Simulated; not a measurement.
# LiNd2IrO6, PBE +U: a self-consistent calculation at fixed positions

Program: an electronic-structure code (development build), plane waves with its own PAW datasets. The cell is a known structure type with other elements put in, at an estimated volume. It was generated, and needn't be a real material.

## Input

Lengths are in Å, energies in eV and positions fractional. Keys for the starting density, mixing and convergence are left out.

```yaml
crystal:
  lattice:
    - [0.0, 3.92032567, 3.92032567]
    - [3.92032567, 0.0, 3.92032567]
    - [3.92032567, 3.92032567, 0.0]
  atoms:
    - { symbol: Li, position: [0.5, 0.5, 0.5] }
    - { symbol: Nd, position: [0.25, 0.25, 0.25], spin: 3.0 }
    - { symbol: Nd, position: [0.75, 0.75, 0.75], spin: 3.0 }
    - { symbol: Ir, position: [0.0, 0.0, 0.0], spin: 1.0 }
    - { symbol: O, position: [0.767, 0.233, 0.233] }
    - { symbol: O, position: [0.233, 0.767, 0.233] }
    - { symbol: O, position: [0.233, 0.767, 0.767] }
    - { symbol: O, position: [0.767, 0.233, 0.767] }
    - { symbol: O, position: [0.233, 0.233, 0.767] }
    - { symbol: O, position: [0.767, 0.767, 0.233] }
kpoints:
  mp_grid: { grid: [4, 4, 4], shift: [0.0, 0.0, 0.0] }
magnetization:
  spin_polarized: true
scf:
  occupations: { method: fermi_dirac }
hamiltonian:
  pseudopotentials: { kind: paw }
  xc: pbe
  hubbard:
    projectors: all-electron-ortho-atomic
    sites:
      - { species: Ir, l: d, u_eff: 1.65 }
      - { species: Nd, l: f, u_eff: 6.19 }
basis:
  ecutwfc: 420
```

## Result

- Free energy: -30208.7275 eV per cell, -3020.8727 eV per atom (its zero depends on the PAW datasets)
- Energy extrapolated to zero smearing: -30208.6759 eV per cell
- Valence electrons: 84
- k-points at the start of the run: 36 (the crystal's symmetry wasn't imposed)
- Spin: collinear
- Total spin moment of the cell: about 8.0 μB

Electrons near each atom are the smooth valence density's integral over a sphere (radii in Å: Li 1.40, Nd 1.40, Ir 1.40, O 0.95). The spheres may overlap, only waves up to 11 Å⁻¹ are summed, and the values aren't ionic charges. The spin moments are the program's own, from other spheres that don't overlap.

| Atom | Electrons | Spin moment, μB |
|---|---|---|
| Li 1 | 3.40 | 0.00 |
| Nd 2 | 11.24 | 3.01 |
| Nd 3 | 11.24 | 3.01 |
| Ir 4 | 18.25 | 0.72 |
| O 5 | 5.78 | 0.08 |
| O 6 | 5.78 | 0.08 |
| O 7 | 5.78 | 0.08 |
| O 8 | 5.78 | 0.08 |
| O 9 | 5.78 | 0.08 |
| O 10 | 5.78 | 0.08 |

Long-wave Fourier components of the smooth valence density, as its integral over the cell times exp(-iG·r), in electrons:

| h k l | d, Å | Re | Im |
|---|---|---|---|
| 0 0 1 | 4.527 | 14.0 | 0.00 |
| 0 1 0 | 4.527 | 14.0 | 0.00 |
| 1 0 0 | 4.527 | 14.0 | 0.00 |
| 1 1 1 | 4.527 | 14.0 | 0.00 |
| 0 1 1 | 3.920 | 7.67 | 0.00 |
| 1 0 1 | 3.920 | 7.67 | 0.00 |
| 1 1 0 | 3.920 | 7.67 | 0.00 |
| 0 1 -1 | 2.772 | 14.3 | 0.00 |
| 1 0 -1 | 2.772 | 14.3 | 0.00 |
| 1 1 2 | 2.772 | 14.3 | 0.00 |
| 1 2 1 | 2.772 | 14.3 | 0.00 |
| 1 -1 0 | 2.772 | 14.3 | 0.00 |
| 2 1 1 | 2.772 | 14.3 | 0.00 |
| 0 1 2 | 2.364 | 5.06 | 0.00 |

This state isn't known to be the ground state. An open f shell has many self-consistent states, and a run often ends in a higher one.
